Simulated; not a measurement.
# Ni2Cd6, PBE: a self-consistent calculation at fixed positions

Program: an electronic-structure code (development build), plane waves with its own PAW datasets. The cell is a known structure type with other elements put in, then strained and with its atoms displaced. It was generated, and needn't be a real material.

## Input

Lengths are in Å, energies in eV and positions fractional. Keys for the starting density, mixing and convergence are left out.

```yaml
crystal:
  lattice:
    - [3.495796, 0.02971, -0.048592]
    - [1.705498, -4.971299, -0.067398]
    - [0.127973, -0.079541, -9.247433]
  atoms:
    - { symbol: Ni, position: [0.236299, 0.526192, 0.626657] }
    - { symbol: Ni, position: [0.765576, 0.482816, 0.133703] }
    - { symbol: Cd, position: [0.630439, 0.719983, 0.415068] }
    - { symbol: Cd, position: [0.363274, 0.281349, 0.921325] }
    - { symbol: Cd, position: [0.974814, 0.111692, 0.635036] }
    - { symbol: Cd, position: [0.021576, 0.904096, 0.137114] }
    - { symbol: Cd, position: [0.634204, 0.72634, 0.845649] }
    - { symbol: Cd, position: [0.363697, 0.273838, 0.342639] }
kpoints:
  mp_grid: { grid: [5, 4, 2], shift: [0.5, 0.5, 0.0] }
magnetization:
  spin_polarized: false
scf:
  occupations: { method: fermi_dirac }
  lower_state_search: "off"
hamiltonian:
  pseudopotentials: { kind: paw }
  xc: pbe
basis:
  ecutwfc: 420
```

## Result

- Free energy: -61205.4697 eV per cell, -7650.6837 eV per atom (its zero depends on the PAW datasets)
- Energy extrapolated to zero smearing: -61205.4125 eV per cell
- Valence electrons: 156
- k-points at the start of the run: 20
- Spin: not polarised

Electrons near each atom are the smooth valence density's integral over a sphere (radii in Å: Ni 1.38, Cd 1.40). The spheres may overlap, only waves up to 11 Å⁻¹ are summed, and the values aren't ionic charges.

| Atom | Electrons |
|---|---|
| Ni 1 | 17.37 |
| Ni 2 | 17.39 |
| Cd 3 | 18.74 |
| Cd 4 | 18.72 |
| Cd 5 | 18.69 |
| Cd 6 | 18.69 |
| Cd 7 | 18.71 |
| Cd 8 | 18.74 |

Long-wave Fourier components of the smooth valence density, as its integral over the cell times exp(-iG·r), in electrons:

| h k l | d, Å | Re | Im |
|---|---|---|---|
| 0 0 1 | 9.244 | -0.09 | -1.54 |
| 0 1 0 | 4.985 | -16.6 | -0.41 |
| 0 0 2 | 4.622 | -2.08 | -5.40 |
| 0 1 1 | 4.420 | 1.52 | -0.03 |
| 0 1 -1 | 4.356 | -0.05 | 0.38 |
| 0 1 2 | 3.419 | -3.77 | -3.56 |
| 0 1 -2 | 3.360 | -1.43 | 2.67 |
| 1 0 0 | 3.316 | -7.08 | -0.19 |
| 1 1 0 | 3.280 | -9.36 | -1.38 |
| 1 0 1 | 3.142 | 9.96 | 10.1 |
| 1 1 1 | 3.123 | -4.45 | -2.27 |
| 1 0 -1 | 3.101 | -10.1 | 9.73 |
| 0 0 3 | 3.081 | 0.31 | 2.59 |
| 1 1 -1 | 3.060 | 2.53 | -3.30 |

This state isn't known to be the ground state.
